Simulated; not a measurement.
# CuF6Ca2, PBEsol: a self-consistent calculation at fixed positions

Program: an electronic-structure code (development build), plane waves with its own PAW datasets. The cell is a known structure type with other elements put in, at an estimated volume. It was generated, and needn't be a real material.

## Input

Lengths are in Å, energies in eV and positions fractional. Keys for the starting density, mixing and convergence are left out.

```yaml
crystal:
  lattice:
    - [0.0, 3.92809399, 3.92809399]
    - [3.92809399, 0.0, 3.92809399]
    - [3.92809399, 3.92809399, 0.0]
  atoms:
    - { symbol: Cu, position: [0.0, 0.0, 0.0], spin: 1.0 }
    - { symbol: F, position: [0.79, 0.21, 0.21] }
    - { symbol: F, position: [0.21, 0.79, 0.21] }
    - { symbol: F, position: [0.21, 0.79, 0.79] }
    - { symbol: F, position: [0.79, 0.21, 0.79] }
    - { symbol: F, position: [0.21, 0.21, 0.79] }
    - { symbol: F, position: [0.79, 0.79, 0.21] }
    - { symbol: Ca, position: [0.25, 0.25, 0.25] }
    - { symbol: Ca, position: [0.75, 0.75, 0.75] }
kpoints:
  mp_grid: { grid: [4, 4, 4], shift: [0.0, 0.0, 0.0] }
magnetization:
  spin_polarized: true
scf:
  occupations: { method: gaussian, width: 0.2721 }
hamiltonian:
  pseudopotentials: { kind: paw }
  xc: pbesol
basis:
  ecutwfc: 420
```

## Result

- Free energy: -14979.6830 eV per cell, -1664.4092 eV per atom (its zero depends on the PAW datasets)
- Energy extrapolated to zero smearing: -14979.6250 eV per cell
- Valence electrons: 81
- k-points at the start of the run: 8
- Spin: collinear
- Total spin moment of the cell: about 1.1 μB

Electrons near each atom are the smooth valence density's integral over a sphere (radii in Å: Cu 1.40, F 0.96, Ca 1.40). The spheres may overlap, only waves up to 11 Å⁻¹ are summed, and the values aren't ionic charges. The spin moments are the program's own, from other spheres that don't overlap.

| Atom | Electrons | Spin moment, μB |
|---|---|---|
| Cu 1 | 24.67 | 0.77 |
| F 2 | 6.85 | 0.06 |
| F 3 | 6.85 | 0.06 |
| F 4 | 6.85 | 0.06 |
| F 5 | 6.85 | 0.06 |
| F 6 | 6.85 | 0.06 |
| F 7 | 6.85 | 0.06 |
| Ca 8 | 8.19 | -0.02 |
| Ca 9 | 8.19 | -0.02 |

Long-wave Fourier components of the smooth valence density, as its integral over the cell times exp(-iG·r), in electrons:

| h k l | d, Å | Re | Im |
|---|---|---|---|
| 0 0 1 | 4.536 | 25.9 | 0.00 |
| 0 1 0 | 4.536 | 25.9 | 0.00 |
| 1 0 0 | 4.536 | 25.9 | 0.00 |
| 1 1 1 | 4.536 | 25.9 | 0.00 |
| 0 1 1 | 3.928 | 16.4 | 0.00 |
| 1 0 1 | 3.928 | 16.4 | 0.00 |
| 1 1 0 | 3.928 | 16.4 | 0.00 |
| 0 1 -1 | 2.778 | 16.4 | 0.00 |
| 1 0 -1 | 2.778 | 16.4 | 0.00 |
| 1 1 2 | 2.778 | 16.4 | 0.00 |
| 1 -1 0 | 2.778 | 16.4 | 0.00 |
| 1 2 1 | 2.778 | 16.4 | 0.00 |
| 2 1 1 | 2.778 | 16.4 | 0.00 |
| 0 1 2 | 2.369 | 11.0 | 0.00 |

This state isn't known to be the ground state.
